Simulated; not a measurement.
# SRb2Li6, ωPBEh: a self-consistent calculation at fixed positions

Program: an electronic-structure code (development build), plane waves with its own PAW datasets. The cell is a known structure type with other elements put in, at an estimated volume. It was generated, and needn't be a real material.

## Input

Lengths are in Å, energies in eV and positions fractional. Keys for the starting density, mixing and convergence are left out.

```yaml
crystal:
  lattice:
    - [0.0, 4.354423, 4.354423]
    - [4.354423, 0.0, 4.354423]
    - [4.354423, 4.354423, 0.0]
  atoms:
    - { symbol: S, position: [0.0, 0.0, 0.0] }
    - { symbol: Rb, position: [0.25, 0.25, 0.25] }
    - { symbol: Rb, position: [0.75, 0.75, 0.75] }
    - { symbol: Li, position: [0.76, 0.24, 0.24] }
    - { symbol: Li, position: [0.24, 0.76, 0.24] }
    - { symbol: Li, position: [0.24, 0.76, 0.76] }
    - { symbol: Li, position: [0.76, 0.24, 0.76] }
    - { symbol: Li, position: [0.24, 0.24, 0.76] }
    - { symbol: Li, position: [0.76, 0.76, 0.24] }
kpoints:
  mp_grid: { grid: [2, 2, 2], shift: [0, 0, 0] }
magnetization:
  spin_polarized: false
scf:
  occupations: { method: fermi_dirac }
hamiltonian:
  pseudopotentials: { kind: paw }
  xc: wpbeh
basis:
  ecutwfc: 420
```

## Result

The hybrid ran on the mesh above. Its free energy and density were then corrected to a 4×4×4 mesh, by adding the change that a PBE run showed between the two meshes.

- Free energy: -8668.5026 eV per cell, -963.1670 eV per atom (its zero depends on the PAW datasets)
- Valence electrons: 42
- k-points at the start of the run: 3
- Spin: not polarised

Electrons near each atom are the smooth valence density's integral over a sphere (radii in Å: S 1.32, Rb 1.40, Li 1.40). The spheres may overlap, only waves up to 11 Å⁻¹ are summed, and the values aren't ionic charges.

| Atom | Electrons |
|---|---|
| S 1 | 5.72 |
| Rb 2 | 7.55 |
| Rb 3 | 7.55 |
| Li 4 | 3.02 |
| Li 5 | 3.02 |
| Li 6 | 3.02 |
| Li 7 | 3.02 |
| Li 8 | 3.02 |
| Li 9 | 3.02 |

Long-wave Fourier components of the smooth valence density, as its integral over the cell times exp(-iG·r), in electrons:

| h k l | d, Å | Re | Im |
|---|---|---|---|
| 0 0 1 | 5.028 | 5.33 | 0.00 |
| 0 1 0 | 5.028 | 5.33 | 0.00 |
| 1 0 0 | 5.028 | 5.33 | 0.00 |
| 1 1 1 | 5.028 | 5.33 | 0.00 |
| 0 1 1 | 4.354 | -2.96 | 0.00 |
| 1 0 1 | 4.354 | -2.96 | 0.00 |
| 1 1 0 | 4.354 | -2.96 | 0.00 |
| 0 1 -1 | 3.079 | 7.78 | 0.00 |
| 1 0 -1 | 3.079 | 7.78 | 0.00 |
| 1 1 2 | 3.079 | 7.78 | 0.00 |
| 1 2 1 | 3.079 | 7.78 | 0.00 |
| 1 -1 0 | 3.079 | 7.78 | 0.00 |
| 2 1 1 | 3.079 | 7.78 | 0.00 |
| 0 1 2 | 2.626 | 1.84 | 0.00 |

This state isn't known to be the ground state.
